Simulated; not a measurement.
# B2La2N2Ni2, a composed functional: a self-consistent calculation at fixed positions

Program: an electronic-structure code (development build), plane waves with its own PAW datasets. The cell is strained, with displaced atoms. It was generated, and needn't be a real material.

## Input

Lengths are in Å, energies in eV and positions fractional. Keys for the starting density, mixing and convergence are left out.

```yaml
crystal:
  lattice:
    - [3.69432, 0.021184, 0.010007]
    - [0.021184, 3.748568, 0.002883]
    - [0.020498, 0.005906, 7.682592]
  atoms:
    - { symbol: B, position: [0.73412, 0.764261, 0.431662] }
    - { symbol: B, position: [0.238506, 0.281852, 0.559637] }
    - { symbol: La, position: [0.246819, 0.246751, 0.160315] }
    - { symbol: La, position: [0.740578, 0.763092, 0.822179] }
    - { symbol: "N", position: [0.758223, 0.733106, 0.185148] }
    - { symbol: "N", position: [0.24494, 0.265115, 0.821299] }
    - { symbol: Ni, position: [0.758292, 0.23832, 0.502971] }
    - { symbol: Ni, position: [0.224607, 0.761276, 0.507444] }
kpoints:
  mp_grid: { grid: [5, 5, 3], shift: [0.5, 0.0, 0.5] }
magnetization:
  spin_polarized: false
scf:
  occupations: { method: methfessel_paxton, width: 0.014 }
  lower_state_search: "off"
hamiltonian:
  pseudopotentials: { kind: paw }
  xc: { exchange: { b88: 0.54, slater: 0.46 }, correlation: lda }
basis:
  ecutwfc: 420
```

## Result

- Free energy: -25178.5743 eV per cell, -3147.3218 eV per atom (its zero depends on the PAW datasets)
- Energy extrapolated to zero smearing: -25178.5743 eV per cell
- Valence electrons: 74
- k-points at the start of the run: 38
- Spin: not polarised

Electrons near each atom are the smooth valence density's integral over a sphere (radii in Å: B 1.15, La 1.40, N 1.02, Ni 1.38). The spheres may overlap, only waves up to 11 Å⁻¹ are summed, and the values aren't ionic charges.

| Atom | Electrons |
|---|---|
| B 1 | 3.20 |
| B 2 | 3.31 |
| La 3 | 8.33 |
| La 4 | 8.32 |
| N 5 | 4.73 |
| N 6 | 4.73 |
| Ni 7 | 18.67 |
| Ni 8 | 18.67 |

Long-wave Fourier components of the smooth valence density, as its integral over the cell times exp(-iG·r), in electrons:

| h k l | d, Å | Re | Im |
|---|---|---|---|
| 0 0 1 | 7.683 | -26.3 | 1.42 |
| 0 0 2 | 3.841 | 21.3 | -2.29 |
| 0 1 0 | 3.748 | 1.72 | 0.00 |
| 1 0 0 | 3.694 | 3.24 | 0.14 |
| 0 1 1 | 3.371 | -2.80 | -0.38 |
| 0 1 -1 | 3.367 | -1.23 | -0.81 |
| 1 0 1 | 3.336 | -2.84 | -0.92 |
| 1 0 -1 | 3.322 | -3.07 | -0.56 |
| 0 1 2 | 2.685 | 0.39 | -0.66 |
| 0 1 -2 | 2.681 | 3.54 | -1.19 |
| 1 0 2 | 2.670 | -0.34 | -1.31 |
| 1 0 -2 | 2.655 | 5.52 | -0.09 |
| 1 1 0 | 2.646 | 10.8 | 1.54 |
| 1 -1 0 | 2.616 | -10.6 | -0.42 |

This state isn't known to be the ground state.
